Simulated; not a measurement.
# Hg6S4Cl4, PBEsol: a self-consistent calculation at fixed positions

Program: an electronic-structure code (development build), plane waves with its own PAW datasets. The cell is a known structure type with other elements put in, at an estimated volume, with no exact symmetry. It was generated, and needn't be a real material.

## Input

Lengths are in Å, energies in eV and positions fractional. Keys for the starting density, mixing and convergence are left out.

```yaml
crystal:
  lattice:
    - [-4.30792307, 4.51666237, 4.44496996]
    - [4.41413337, -4.49428515, 4.52880304]
    - [4.3760398, 4.56240188, -4.42259173]
  atoms:
    - { symbol: Hg, position: [0.259642, 0.56446, 0.311809] }
    - { symbol: Hg, position: [0.745485, 0.938394, 0.201583] }
    - { symbol: Hg, position: [0.320264, 0.245725, 0.559142] }
    - { symbol: Hg, position: [0.201765, 0.760675, 0.951719] }
    - { symbol: Hg, position: [0.564043, 0.313472, 0.259167] }
    - { symbol: Hg, position: [0.961865, 0.185166, 0.760495] }
    - { symbol: S, position: [0.530748, 0.529055, 0.535677] }
    - { symbol: S, position: [0.5102, 0.012271, 0.962699] }
    - { symbol: S, position: [0.959861, 0.496611, 0.999367] }
    - { symbol: S, position: [0.984545, 0.954258, 0.49742] }
    - { symbol: Cl, position: [0.027783, 0.028825, 0.031076] }
    - { symbol: Cl, position: [0.507389, 0.012505, 0.490552] }
    - { symbol: Cl, position: [0.471064, 0.495604, 0.997038] }
    - { symbol: Cl, position: [0.001636, 0.492341, 0.511215] }
kpoints:
  mp_grid: { grid: [3, 3, 3], shift: [0.0, 0.5, 0.5] }
magnetization:
  spin_polarized: false
scf:
  occupations: { method: fermi_dirac }
  lower_state_search: "off"
hamiltonian:
  pseudopotentials: { kind: paw }
  xc: pbesol
basis:
  ecutwfc: 420
```

## Result

- Free energy: -89796.3520 eV per cell, -6414.0251 eV per atom (its zero depends on the PAW datasets)
- Energy extrapolated to zero smearing: -89796.3520 eV per cell
- Valence electrons: 172
- k-points at the start of the run: 14
- Spin: not polarised

Electrons near each atom are the smooth valence density's integral over a sphere (radii in Å: Hg 1.40, S 1.32, Cl 1.28). The spheres may overlap, only waves up to 11 Å⁻¹ are summed, and the values aren't ionic charges.

| Atom | Electrons |
|---|---|
| Hg 1 | 18.52 |
| Hg 2 | 18.54 |
| Hg 3 | 18.55 |
| Hg 4 | 18.51 |
| Hg 5 | 18.62 |
| Hg 6 | 18.64 |
| S 7 | 5.38 |
| S 8 | 5.23 |
| S 9 | 5.21 |
| S 10 | 5.36 |
| Cl 11 | 6.15 |
| Cl 12 | 6.15 |
| Cl 13 | 6.14 |
| Cl 14 | 6.14 |

Long-wave Fourier components of the smooth valence density, as its integral over the cell times exp(-iG·r), in electrons:

| h k l | d, Å | Re | Im |
|---|---|---|---|
| 1 0 0 | 6.396 | -2.96 | -20.7 |
| 0 1 -1 | 6.366 | -1.30 | 17.6 |
| 0 0 1 | 6.362 | -0.96 | -20.4 |
| 0 1 0 | 6.354 | 1.65 | -19.2 |
| 1 -1 0 | 6.267 | 2.36 | 17.5 |
| 1 0 -1 | 6.204 | 0.41 | -22.4 |
| 1 -1 1 | 4.539 | -18.2 | 4.44 |
| 1 1 -1 | 4.486 | -18.8 | -2.61 |
| 1 -1 -1 | 4.394 | -19.5 | 0.46 |
| 1 0 1 | 3.719 | 22.6 | 32.7 |
| 1 1 0 | 3.702 | 19.7 | 33.2 |
| 0 1 -2 | 3.676 | 14.3 | 32.8 |
| 0 2 -1 | 3.672 | -20.8 | 33.6 |
| 0 1 1 | 3.669 | 20.9 | 33.8 |

This state isn't known to be the ground state.
